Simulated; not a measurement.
# Yb4Si8Os4, a composed functional: a self-consistent calculation at fixed positions

Program: an electronic-structure code (development build), plane waves with its own PAW datasets. The cell is a known structure type with other elements put in, at an estimated volume. It was generated, and needn't be a real material.

## Input

Lengths are in Å, energies in eV and positions fractional. Keys for the starting density, mixing and convergence are left out.

```yaml
crystal:
  lattice:
    - [0.0, 8.43937, 0.0]
    - [4.099169, 0.0, 0.0]
    - [2.049584, 4.219685, -7.886406]
  atoms:
    - { symbol: Yb, position: [0.29667, 0.29667, 0.40666] }
    - { symbol: Yb, position: [0.70333, 0.70333, 0.59334] }
    - { symbol: Yb, position: [0.73885, 0.5, 0.0] }
    - { symbol: Yb, position: [0.26115, 0.5, 0.0] }
    - { symbol: Si, position: [0.6464, 0.30344, 0.39312] }
    - { symbol: Si, position: [0.96048, 0.30344, 0.39312] }
    - { symbol: Si, position: [0.3536, 0.69656, 0.60688] }
    - { symbol: Si, position: [0.03952, 0.69656, 0.60688] }
    - { symbol: Si, position: [0.07936, 0.07936, 0.84128] }
    - { symbol: Si, position: [0.92064, 0.92064, 0.15872] }
    - { symbol: Si, position: [0.42308, 0.92308, 0.15384] }
    - { symbol: Si, position: [0.57692, 0.07692, 0.84616] }
    - { symbol: Os, position: [0.39905, 0.14754, 0.70492] }
    - { symbol: Os, position: [0.89603, 0.14754, 0.70492] }
    - { symbol: Os, position: [0.60095, 0.85246, 0.29508] }
    - { symbol: Os, position: [0.10397, 0.85246, 0.29508] }
kpoints:
  mp_grid: { grid: [3, 5, 3], shift: [0.0, 0.5, 0.5] }
magnetization:
  spin_polarized: false
scf:
  occupations: { method: fermi_dirac }
  lower_state_search: standard
hamiltonian:
  pseudopotentials: { kind: paw }
  xc: { exchange: r2scan, correlation: pbesol }
basis:
  ecutwfc: 500
```

## Result

- Free energy: -106049.8844 eV per cell, -6628.1178 eV per atom (its zero depends on the PAW datasets)
- Energy extrapolated to zero smearing: -106049.5922 eV per cell
- Valence electrons: 192
- k-points at the start of the run: 16
- Spin: not polarised

Electrons near each atom are the smooth valence density's integral over a sphere (radii in Å: Yb 1.40, Si 1.40, Os 1.40). The spheres may overlap, only waves up to 11 Å⁻¹ are summed, and the values aren't ionic charges.

| Atom | Electrons |
|---|---|
| Yb 1 | 22.25 |
| Yb 2 | 22.25 |
| Yb 3 | 22.03 |
| Yb 4 | 22.03 |
| Si 5 | 3.92 |
| Si 6 | 3.92 |
| Si 7 | 3.92 |
| Si 8 | 3.92 |
| Si 9 | 3.59 |
| Si 10 | 3.59 |
| Si 11 | 3.86 |
| Si 12 | 3.86 |
| Os 13 | 15.36 |
| Os 14 | 15.36 |
| Os 15 | 15.36 |
| Os 16 | 15.36 |

Long-wave Fourier components of the smooth valence density, as its integral over the cell times exp(-iG·r), in electrons:

| h k l | d, Å | Re | Im |
|---|---|---|---|
| 0 0 1 | 7.886 | -12.1 | 0.00 |
| 1 0 0 | 7.441 | -14.0 | 0.00 |
| 1 0 1 | 7.441 | -14.0 | 0.00 |
| 1 0 2 | 4.463 | 23.7 | 0.00 |
| 1 0 -1 | 4.463 | 23.7 | 0.00 |
| 2 0 1 | 4.220 | -42.4 | 0.00 |
| 0 1 0 | 3.967 | -16.4 | 0.00 |
| 0 1 1 | 3.967 | -16.4 | 0.00 |
| 0 0 2 | 3.943 | 12.2 | 0.00 |
| 2 0 0 | 3.721 | -48.6 | 0.00 |
| 2 0 2 | 3.721 | -48.6 | 0.00 |
| 1 1 1 | 3.687 | 34.9 | 0.00 |
| 1 -1 0 | 3.687 | 34.9 | 0.00 |
| 1 1 0 | 3.340 | -24.1 | 0.00 |

This state isn't known to be the ground state.
